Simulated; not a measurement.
# SiIn2Er3Mn3, a composed functional: a self-consistent calculation at fixed positions

Program: an electronic-structure code (development build), plane waves with its own PAW datasets. The cell is a known structure type with other elements put in, then strained and with its atoms displaced. It was generated, and needn't be a real material.

## Input

Lengths are in Å, energies in eV and positions fractional. Keys for the starting density, mixing and convergence are left out.

```yaml
crystal:
  lattice:
    - [3.806925, 6.282029, 0.031236]
    - [-3.384448, 6.038111, 0.268469]
    - [-0.144652, 0.105507, 4.234941]
  atoms:
    - { symbol: Si, position: [0.009682, 0.995014, 0.505584] }
    - { symbol: In, position: [0.330596, 0.339143, 0.02663] }
    - { symbol: In, position: [0.683533, 0.662507, 0.023355] }
    - { symbol: Er, position: [0.584105, 0.431964, 0.490625], spin: 3.0 }
    - { symbol: Er, position: [0.382928, 0.009342, 0.532499], spin: 3.0 }
    - { symbol: Er, position: [0.022221, 0.54046, 0.539012], spin: -3.0 }
    - { symbol: Mn, position: [0.268113, 0.733059, 0.994008], spin: 4.5 }
    - { symbol: Mn, position: [0.752885, 0.985188, 0.02877], spin: 4.5 }
    - { symbol: Mn, position: [0.996214, 0.245372, 0.013758], spin: -4.5 }
kpoints:
  mp_grid: { grid: [3, 3, 4], shift: [0.0, 0.0, 0.5] }
magnetization:
  spin_polarized: true
scf:
  occupations: { method: fermi_dirac }
hamiltonian:
  pseudopotentials: { kind: paw }
  xc: { exchange: r2scan, correlation: pbesol }
basis:
  ecutwfc: 500
```

## Result

- Free energy: -59941.2304 eV per cell, -6660.1367 eV per atom (its zero depends on the PAW datasets)
- Energy extrapolated to zero smearing: -59941.1261 eV per cell
- Valence electrons: 141
- k-points at the start of the run: 18
- Spin: collinear
- Total spin moment of the cell: about 7.5 μB

Electrons near each atom are the smooth valence density's integral over a sphere (radii in Å: Si 1.40, In 1.40, Er 1.40, Mn 1.40). The spheres may overlap, only waves up to 11 Å⁻¹ are summed, and the values aren't ionic charges. The spin moments are the program's own, from other spheres that don't overlap.

| Atom | Electrons | Spin moment, μB |
|---|---|---|
| Si 1 | 3.35 | -0.03 |
| In 2 | 11.95 | -0.02 |
| In 3 | 11.94 | -0.01 |
| Er 4 | 19.88 | 2.94 |
| Er 5 | 19.90 | 2.98 |
| Er 6 | 19.92 | -2.93 |
| Mn 7 | 14.17 | 3.87 |
| Mn 8 | 14.02 | 4.05 |
| Mn 9 | 14.20 | -3.82 |

Long-wave Fourier components of the smooth valence density, as its integral over the cell times exp(-iG·r), in electrons:

| h k l | d, Å | Re | Im |
|---|---|---|---|
| 1 0 0 | 6.389 | -6.77 | -5.36 |
| 1 1 0 | 6.143 | -9.36 | -6.34 |
| 0 1 0 | 6.008 | -13.5 | -2.95 |
| 0 0 1 | 4.224 | 2.57 | 0.92 |
| 2 1 0 | 3.669 | -16.9 | 8.23 |
| 0 1 1 | 3.601 | 10.7 | 4.41 |
| 1 -1 0 | 3.583 | -8.32 | -1.85 |
| 1 0 -1 | 3.581 | 5.21 | 2.79 |
| 1 1 1 | 3.569 | 12.7 | 0.66 |
| 1 0 1 | 3.468 | 16.3 | 7.58 |
| 1 2 0 | 3.452 | -10.5 | -3.24 |
| 1 1 -1 | 3.398 | 9.20 | 10.4 |
| 0 1 -1 | 3.326 | 15.5 | 4.78 |
| 2 0 0 | 3.195 | 4.29 | 1.77 |

This state isn't known to be the ground state. An open f shell has many self-consistent states, and a run often ends in a higher one.
